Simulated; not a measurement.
# Br2N2Hf2, revPBE: a self-consistent calculation at fixed positions

Program: an electronic-structure code (development build), plane waves with its own PAW datasets. The cell matches entry 1532008 of the Crystallography Open Database, at 0.985 times its volume per atom.

## Input

Lengths are in Å, energies in eV and positions fractional. Keys for the starting density, mixing and convergence are left out.

```yaml
crystal:
  lattice:
    - [4.095326, 0.0, 0.0]
    - [0.0, 3.542584, 0.0]
    - [0.0, 0.0, 8.599539]
  atoms:
    - { symbol: Br, position: [0.25, 0.25, 0.3393] }
    - { symbol: Br, position: [0.75, 0.75, 0.6607] }
    - { symbol: "N", position: [0.25, 0.25, 0.959] }
    - { symbol: "N", position: [0.75, 0.75, 0.041] }
    - { symbol: Hf, position: [0.25, 0.75, 0.1] }
    - { symbol: Hf, position: [0.75, 0.25, 0.9] }
kpoints:
  mp_grid: { grid: [5, 5, 2], shift: [0.0, 0.5, 0.0] }
magnetization:
  spin_polarized: false
scf:
  occupations: { method: fermi_dirac }
  lower_state_search: "off"
hamiltonian:
  pseudopotentials: { kind: paw }
  xc: revpbe
basis:
  ecutwfc: 420
```

## Result

- Free energy: -37815.6669 eV per cell, -6302.6111 eV per atom (its zero depends on the PAW datasets)
- Energy extrapolated to zero smearing: -37815.6669 eV per cell
- Valence electrons: 76
- k-points at the start of the run: 18
- Spin: not polarised

Electrons near each atom are the smooth valence density's integral over a sphere (radii in Å: Br 1.40, N 1.02, Hf 1.40). The spheres may overlap, only waves up to 11 Å⁻¹ are summed, and the values aren't ionic charges.

| Atom | Electrons |
|---|---|
| Br 1 | 6.16 |
| Br 2 | 6.16 |
| N 3 | 5.09 |
| N 4 | 5.09 |
| Hf 5 | 24.30 |
| Hf 6 | 24.30 |

Long-wave Fourier components of the smooth valence density, as its integral over the cell times exp(-iG·r), in electrons:

| h k l | d, Å | Re | Im |
|---|---|---|---|
| 0 0 1 | 8.600 | 42.1 | 0.00 |
| 0 0 2 | 4.300 | 16.4 | 0.00 |
| 1 0 1 | 3.697 | -27.4 | 0.00 |
| 1 0 -1 | 3.697 | 27.4 | 0.00 |
| 0 1 1 | 3.276 | 17.7 | 0.00 |
| 0 1 -1 | 3.276 | -17.7 | 0.00 |
| 1 0 2 | 2.966 | -24.4 | 0.00 |
| 1 0 -2 | 2.966 | 24.4 | 0.00 |
| 0 0 3 | 2.866 | -0.16 | 0.00 |
| 0 1 2 | 2.734 | 38.5 | 0.00 |
| 0 1 -2 | 2.734 | -38.5 | 0.00 |
| 1 1 0 | 2.679 | 21.2 | 0.00 |
| 1 -1 0 | 2.679 | -21.2 | 0.00 |
| 1 1 1 | 2.558 | 21.2 | 0.00 |

This state isn't known to be the ground state.
